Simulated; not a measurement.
# F6TiK2, PBE: a self-consistent calculation at fixed positions

Program: an electronic-structure code (development build), plane waves with its own PAW datasets. The cell matches entry 2310962 of the Crystallography Open Database, at 0.972 times its volume per atom.

## Input

Lengths are in Å, energies in eV and positions fractional. Keys for the starting density, mixing and convergence are left out.

```yaml
crystal:
  lattice:
    - [5.660276, 0.0, 0.0]
    - [-2.830138, 4.901948, 0.0]
    - [0.0, 0.0, 4.611416]
  atoms:
    - { symbol: F, position: [0.156, 0.844, 0.244] }
    - { symbol: F, position: [0.156, 0.312, 0.244] }
    - { symbol: F, position: [0.688, 0.844, 0.244] }
    - { symbol: F, position: [0.844, 0.156, 0.756] }
    - { symbol: F, position: [0.312, 0.156, 0.756] }
    - { symbol: F, position: [0.844, 0.688, 0.756] }
    - { symbol: Ti, position: [0.0, 0.0, 0.0] }
    - { symbol: K, position: [0.3333, 0.6667, 0.7] }
    - { symbol: K, position: [0.6667, 0.3333, 0.3] }
kpoints:
  mp_grid: { grid: [4, 4, 4], shift: [0.0, 0.0, 0.0] }
magnetization:
  spin_polarized: false
scf:
  occupations: { method: fermi_dirac }
  lower_state_search: "off"
hamiltonian:
  pseudopotentials: { kind: paw }
  xc: pbe
basis:
  ecutwfc: 420
```

## Result

- Free energy: -10437.8801 eV per cell, -1159.7645 eV per atom (its zero depends on the PAW datasets)
- Energy extrapolated to zero smearing: -10437.8801 eV per cell
- Valence electrons: 72
- k-points at the start of the run: 24
- Spin: not polarised

Electrons near each atom are the smooth valence density's integral over a sphere (radii in Å: F 0.96, Ti 1.40, K 1.40). The spheres may overlap, only waves up to 11 Å⁻¹ are summed, and the values aren't ionic charges.

| Atom | Electrons |
|---|---|
| F 1 | 6.71 |
| F 2 | 6.71 |
| F 3 | 6.71 |
| F 4 | 6.71 |
| F 5 | 6.71 |
| F 6 | 6.71 |
| Ti 7 | 12.17 |
| K 8 | 7.84 |
| K 9 | 7.84 |

Long-wave Fourier components of the smooth valence density, as its integral over the cell times exp(-iG·r), in electrons:

| h k l | d, Å | Re | Im |
|---|---|---|---|
| 1 0 0 | 4.902 | 11.9 | 0.00 |
| 0 1 0 | 4.902 | 11.9 | 0.00 |
| 1 -1 0 | 4.902 | 11.9 | 0.00 |
| 0 0 1 | 4.611 | 6.36 | 0.00 |
| 1 0 1 | 3.359 | 10.3 | 0.00 |
| 1 0 -1 | 3.359 | 9.05 | 0.00 |
| 0 1 1 | 3.359 | 9.05 | 0.00 |
| 0 1 -1 | 3.359 | 10.3 | 0.00 |
| 1 -1 1 | 3.359 | 9.06 | 0.00 |
| 1 -1 -1 | 3.359 | 10.3 | 0.00 |
| 1 1 0 | 2.830 | 6.14 | 0.00 |
| 2 -1 0 | 2.830 | 6.14 | 0.00 |
| 1 -2 0 | 2.830 | 6.14 | 0.00 |
| 2 0 0 | 2.451 | -12.3 | 0.00 |

This state isn't known to be the ground state.
